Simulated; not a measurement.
# Fe6CoO9, PBEsol: a self-consistent calculation at fixed positions

Program: an electronic-structure code (development build), plane waves with its own PAW datasets. The cell is a crystal's, with a point defect. It was generated, and needn't be a real material.

## Input

Lengths are in Å, energies in eV and positions fractional. Keys for the starting density, mixing and convergence are left out.

```yaml
crystal:
  lattice:
    - [0.103022, 2.853078, -0.050099]
    - [4.68329, -1.253999, -0.038795]
    - [2.408811, 0.276094, -11.443992]
  atoms:
    - { symbol: Fe, position: [0.513951, 0.003579, 0.501446] }
    - { symbol: Fe, position: [0.26853, 0.547619, 0.366779] }
    - { symbol: Fe, position: [0.735665, 0.454598, 0.635109] }
    - { symbol: Fe, position: [0.364723, 0.710044, 0.062818] }
    - { symbol: Co, position: [0.662508, 0.294091, 0.932977] }
    - { symbol: Fe, position: [0.070165, 0.140387, 0.21085] }
    - { symbol: Fe, position: [0.938264, 0.871977, 0.787503] }
    - { symbol: O, position: [0.399498, 0.824116, 0.21843] }
    - { symbol: O, position: [0.597733, 0.166716, 0.782069] }
    - { symbol: O, position: [0.001939, 0.995164, 0.004113] }
    - { symbol: O, position: [0.130887, 0.25552, 0.549702] }
    - { symbol: O, position: [0.89552, 0.746224, 0.453059] }
    - { symbol: O, position: [0.35298, 0.728512, 0.661143] }
    - { symbol: O, position: [0.639054, 0.272252, 0.34384] }
    - { symbol: O, position: [0.298154, 0.596188, 0.897305] }
    - { symbol: O, position: [0.697843, 0.402422, 0.101463] }
kpoints:
  mp_grid: { grid: [6, 4, 2], shift: [0.5, 0.0, 0.0] }
magnetization:
  spin_polarized: false
scf:
  occupations: { method: fermi_dirac }
  lower_state_search: "off"
hamiltonian:
  pseudopotentials: { kind: paw }
  xc: pbesol
total_charge: -2
basis:
  ecutwfc: 420
```

## Result

- Free energy: -36795.9050 eV per cell, -2299.7441 eV per atom (its zero depends on the PAW datasets)
- Energy extrapolated to zero smearing: -36795.4046 eV per cell
- Valence electrons: 169
- k-points at the start of the run: 24
- Spin: not polarised

Electrons near each atom are the smooth valence density's integral over a sphere (radii in Å: Fe 1.40, Co 1.39, O 0.95). The spheres may overlap, only waves up to 11 Å⁻¹ are summed, and the values aren't ionic charges.

| Atom | Electrons |
|---|---|
| Fe 1 | 16.37 |
| Fe 2 | 16.31 |
| Fe 3 | 16.24 |
| Fe 4 | 16.38 |
| Co 5 | 17.17 |
| Fe 6 | 15.77 |
| Fe 7 | 15.92 |
| O 8 | 5.66 |
| O 9 | 5.69 |
| O 10 | 5.69 |
| O 11 | 5.68 |
| O 12 | 5.68 |
| O 13 | 5.65 |
| O 14 | 5.65 |
| O 15 | 5.65 |
| O 16 | 5.67 |

Long-wave Fourier components of the smooth valence density, as its integral over the cell times exp(-iG·r), in electrons:

| h k l | d, Å | Re | Im |
|---|---|---|---|
| 0 0 1 | 11.406 | 0.69 | 1.17 |
| 0 0 2 | 5.703 | 9.01 | 0.58 |
| 0 1 1 | 4.641 | -1.46 | -0.12 |
| 0 1 0 | 4.613 | -1.87 | -1.51 |
| 0 1 2 | 4.041 | -1.76 | -0.94 |
| 0 1 -1 | 3.986 | 4.53 | -1.11 |
| 0 0 3 | 3.802 | -0.09 | 0.43 |
| 0 1 3 | 3.308 | -5.44 | 0.18 |
| 0 1 -2 | 3.257 | -8.88 | 0.59 |
| 0 0 4 | 2.851 | 1.03 | 1.11 |
| 1 0 0 | 2.770 | -10.7 | 1.76 |
| 1 0 1 | 2.754 | -22.4 | 1.64 |
| 0 1 4 | 2.702 | 67.0 | -0.66 |
| 1 -1 0 | 2.672 | -15.0 | 0.45 |

This state isn't known to be the ground state.
